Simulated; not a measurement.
# Dy4InGe4Ni2, LDA: a self-consistent calculation at fixed positions

Program: an electronic-structure code (development build), plane waves with its own PAW datasets. The cell matches entry 4332548 of the Crystallography Open Database, at 1.038 times its volume per atom.

## Input

Lengths are in Å, energies in eV and positions fractional. Keys for the starting density, mixing and convergence are left out.

```yaml
crystal:
  lattice:
    - [0.0, 4.275118, 0.0]
    - [7.806261, -2.137559, 0.0]
    - [2.265466, 0.0, -6.735973]
  atoms:
    - { symbol: Dy, position: [0.40878, 0.81756, 0.38929] }
    - { symbol: Dy, position: [0.59122, 0.18244, 0.61071] }
    - { symbol: Dy, position: [0.3448, 0.6896, 0.93761] }
    - { symbol: Dy, position: [0.6552, 0.3104, 0.06239] }
    - { symbol: In, position: [0.0, 0.0, 0.0] }
    - { symbol: Ge, position: [0.2033, 0.4066, 0.72985] }
    - { symbol: Ge, position: [0.7967, 0.5934, 0.27015] }
    - { symbol: Ge, position: [0.06439, 0.12878, 0.33834] }
    - { symbol: Ge, position: [0.93561, 0.87122, 0.66166] }
    - { symbol: Ni, position: [0.21682, 0.43364, 0.3568] }
    - { symbol: Ni, position: [0.78318, 0.56636, 0.6432] }
kpoints:
  mp_grid: { grid: [5, 3, 3], shift: [0.0, 0.5, 0.0] }
magnetization:
  spin_polarized: false
scf:
  occupations: { method: fermi_dirac, width: 0.0186 }
  lower_state_search: "off"
hamiltonian:
  pseudopotentials: { kind: paw }
  xc: lda
basis:
  ecutwfc: 420
```

## Result

- Free energy: -75422.6897 eV per cell, -6856.6082 eV per atom (its zero depends on the PAW datasets)
- Energy extrapolated to zero smearing: -75422.5465 eV per cell
- Valence electrons: 185
- k-points at the start of the run: 23
- Spin: not polarised

Electrons near each atom are the smooth valence density's integral over a sphere (radii in Å: Dy 1.40, In 1.40, Ge 1.40, Ni 1.38). The spheres may overlap, only waves up to 11 Å⁻¹ are summed, and the values aren't ionic charges.

| Atom | Electrons |
|---|---|
| Dy 1 | 17.97 |
| Dy 2 | 17.97 |
| Dy 3 | 17.94 |
| Dy 4 | 17.94 |
| In 5 | 11.48 |
| Ge 6 | 13.10 |
| Ge 7 | 13.10 |
| Ge 8 | 13.17 |
| Ge 9 | 13.17 |
| Ni 10 | 17.72 |
| Ni 11 | 17.72 |

Long-wave Fourier components of the smooth valence density, as its integral over the cell times exp(-iG·r), in electrons:

| h k l | d, Å | Re | Im |
|---|---|---|---|
| 0 1 0 | 7.399 | -21.8 | 0.00 |
| 0 0 1 | 6.736 | -20.8 | 0.00 |
| 0 1 1 | 6.029 | -3.66 | 0.00 |
| 0 1 -1 | 4.340 | 5.35 | 0.00 |
| 1 0 0 | 4.107 | 0.41 | 0.00 |
| 1 -1 0 | 4.107 | 0.41 | 0.00 |
| 0 2 1 | 3.793 | -8.18 | 0.00 |
| 0 2 0 | 3.700 | -3.85 | 0.00 |
| 1 0 1 | 3.653 | -13.0 | 0.00 |
| 1 -1 -1 | 3.653 | -13.0 | 0.00 |
| 0 1 2 | 3.517 | -1.32 | 0.00 |
| 1 0 -1 | 3.376 | 7.51 | 0.00 |
| 1 -1 1 | 3.376 | 7.51 | 0.00 |
| 0 0 2 | 3.368 | -3.23 | 0.00 |

This state isn't known to be the ground state.
